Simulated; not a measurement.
# SrBi2Au6, a composed functional: a self-consistent calculation at fixed positions

Program: an electronic-structure code (development build), plane waves with its own PAW datasets. The cell is a known structure type with other elements put in, at an estimated volume. It was generated, and needn't be a real material.

## Input

Lengths are in Å, energies in eV and positions fractional. Keys for the starting density, mixing and convergence are left out.

```yaml
crystal:
  lattice:
    - [3.127052, 5.416212, 0.0]
    - [-3.127052, 5.416212, 0.0]
    - [0.0, 0.0, 6.027671]
  atoms:
    - { symbol: Sr, position: [0.0, 0.0, 0.0] }
    - { symbol: Bi, position: [0.33333, 0.33334, 0.5] }
    - { symbol: Bi, position: [0.66667, 0.66666, 0.5] }
    - { symbol: Au, position: [0.6278, 0.3722, 0.2764] }
    - { symbol: Au, position: [0.0, 0.6278, 0.2764] }
    - { symbol: Au, position: [0.3722, 0.0, 0.2764] }
    - { symbol: Au, position: [0.0, 0.3722, 0.7236] }
    - { symbol: Au, position: [0.3722, 0.6278, 0.7236] }
    - { symbol: Au, position: [0.6278, 0.0, 0.7236] }
kpoints:
  mp_grid: { grid: [4, 4, 3], shift: [0.0, 0.0, 0.0] }
magnetization:
  spin_polarized: false
scf:
  occupations: { method: gaussian, width: 0.2002 }
  lower_state_search: "off"
hamiltonian:
  pseudopotentials: { kind: paw }
  xc: { exchange: { slater: 0.78, rpw86: 0.22 }, correlation: lyp }
basis:
  ecutwfc: 420
```

## Result

- Free energy: -104736.4504 eV per cell, -11637.3834 eV per atom (its zero depends on the PAW datasets)
- Energy extrapolated to zero smearing: -104736.4076 eV per cell
- Valence electrons: 154
- k-points at the start of the run: 9
- Spin: not polarised

Electrons near each atom are the smooth valence density's integral over a sphere (radii in Å: Sr 1.40, Bi 1.40, Au 1.40). The spheres may overlap, only waves up to 11 Å⁻¹ are summed, and the values aren't ionic charges.

| Atom | Electrons |
|---|---|
| Sr 1 | 8.26 |
| Bi 2 | 13.99 |
| Bi 3 | 13.99 |
| Au 4 | 18.20 |
| Au 5 | 18.20 |
| Au 6 | 18.20 |
| Au 7 | 18.20 |
| Au 8 | 18.20 |
| Au 9 | 18.20 |

Long-wave Fourier components of the smooth valence density, as its integral over the cell times exp(-iG·r), in electrons:

| h k l | d, Å | Re | Im |
|---|---|---|---|
| 0 0 1 | 6.028 | -33.5 | 0.00 |
| 0 1 0 | 5.416 | -17.0 | 0.00 |
| 1 0 0 | 5.416 | -17.0 | 0.00 |
| 1 1 0 | 5.416 | -17.0 | 0.00 |
| 0 1 1 | 4.029 | 18.1 | 0.00 |
| 0 1 -1 | 4.029 | 18.1 | 0.00 |
| 1 0 1 | 4.029 | 18.1 | 0.00 |
| 1 0 -1 | 4.029 | 18.1 | 0.00 |
| 1 1 1 | 4.029 | 18.1 | 0.00 |
| 1 1 -1 | 4.029 | 18.1 | 0.00 |
| 1 2 0 | 3.127 | -13.2 | 0.00 |
| 1 -1 0 | 3.127 | -13.2 | 0.00 |
| 2 1 0 | 3.127 | -13.2 | 0.00 |
| 0 0 2 | 3.014 | -46.0 | 0.00 |

This state isn't known to be the ground state.
